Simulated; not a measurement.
# BaMgN6C2, PBE: a self-consistent calculation at fixed positions

Program: an electronic-structure code (development build), plane waves with its own PAW datasets. The cell is a known structure type with other elements put in, then strained and with its atoms displaced. It was generated, and needn't be a real material.

## Input

Lengths are in Å, energies in eV and positions fractional. Keys for the starting density, mixing and convergence are left out.

```yaml
crystal:
  lattice:
    - [5.123578, -0.007948, -0.028944]
    - [-2.568672, 4.458634, 0.00038]
    - [-2.596349, 1.470718, 5.73191]
  atoms:
    - { symbol: Ba, position: [0.496455, 0.5061, 0.485634] }
    - { symbol: Mg, position: [0.006964, 0.999261, 0.997286] }
    - { symbol: "N", position: [0.095946, 0.441824, 0.771001] }
    - { symbol: "N", position: [0.547138, 0.898292, 0.76954] }
    - { symbol: "N", position: [0.113405, 0.892364, 0.778126] }
    - { symbol: "N", position: [0.455471, 0.105671, 0.223448] }
    - { symbol: "N", position: [0.880065, 0.556059, 0.218491] }
    - { symbol: "N", position: [0.869237, 0.101427, 0.222544] }
    - { symbol: C, position: [0.246809, 0.742469, 0.772376] }
    - { symbol: C, position: [0.72299, 0.245579, 0.221171] }
kpoints:
  mp_grid: { grid: [4, 4, 3], shift: [0.5, 0.0, 0.5] }
magnetization:
  spin_polarized: false
scf:
  occupations: { method: fermi_dirac }
  lower_state_search: "off"
hamiltonian:
  pseudopotentials: { kind: paw }
  xc: pbe
basis:
  ecutwfc: 420
```

## Result

- Free energy: -10674.4677 eV per cell, -1067.4468 eV per atom (its zero depends on the PAW datasets)
- Energy extrapolated to zero smearing: -10674.3493 eV per cell
- Valence electrons: 58
- k-points at the start of the run: 24
- Spin: not polarised

Electrons near each atom are the smooth valence density's integral over a sphere (radii in Å: Ba 1.40, Mg 1.40, N 1.02, C 1.06). The spheres may overlap, only waves up to 11 Å⁻¹ are summed, and the values aren't ionic charges.

| Atom | Electrons |
|---|---|
| Ba 1 | 7.35 |
| Mg 2 | 9.70 |
| N 3 | 4.98 |
| N 4 | 4.97 |
| N 5 | 5.11 |
| N 6 | 5.32 |
| N 7 | 4.92 |
| N 8 | 5.08 |
| C 9 | 5.57 |
| C 10 | 5.92 |

Long-wave Fourier components of the smooth valence density, as its integral over the cell times exp(-iG·r), in electrons:

| h k l | d, Å | Re | Im |
|---|---|---|---|
| 0 0 1 | 5.722 | 7.17 | -0.40 |
| 0 1 0 | 4.318 | 8.01 | 0.23 |
| 1 -1 -1 | 4.312 | 6.63 | -0.57 |
| 1 0 0 | 4.281 | 6.71 | 0.38 |
| 1 0 -1 | 3.961 | 0.44 | -1.72 |
| 0 1 1 | 3.943 | 1.72 | 0.07 |
| 1 -1 0 | 3.938 | 0.05 | -0.67 |
| 0 1 -1 | 3.100 | 21.7 | -0.42 |
| 1 -1 -2 | 3.098 | 22.5 | -1.28 |
| 1 0 1 | 3.064 | 22.7 | 1.55 |
| 0 0 2 | 2.861 | -12.3 | -0.01 |
| 1 0 -2 | 2.732 | -2.33 | -0.87 |
| 0 1 2 | 2.711 | -2.80 | -0.02 |
| 1 -1 1 | 2.709 | -1.99 | -1.20 |

This state isn't known to be the ground state.
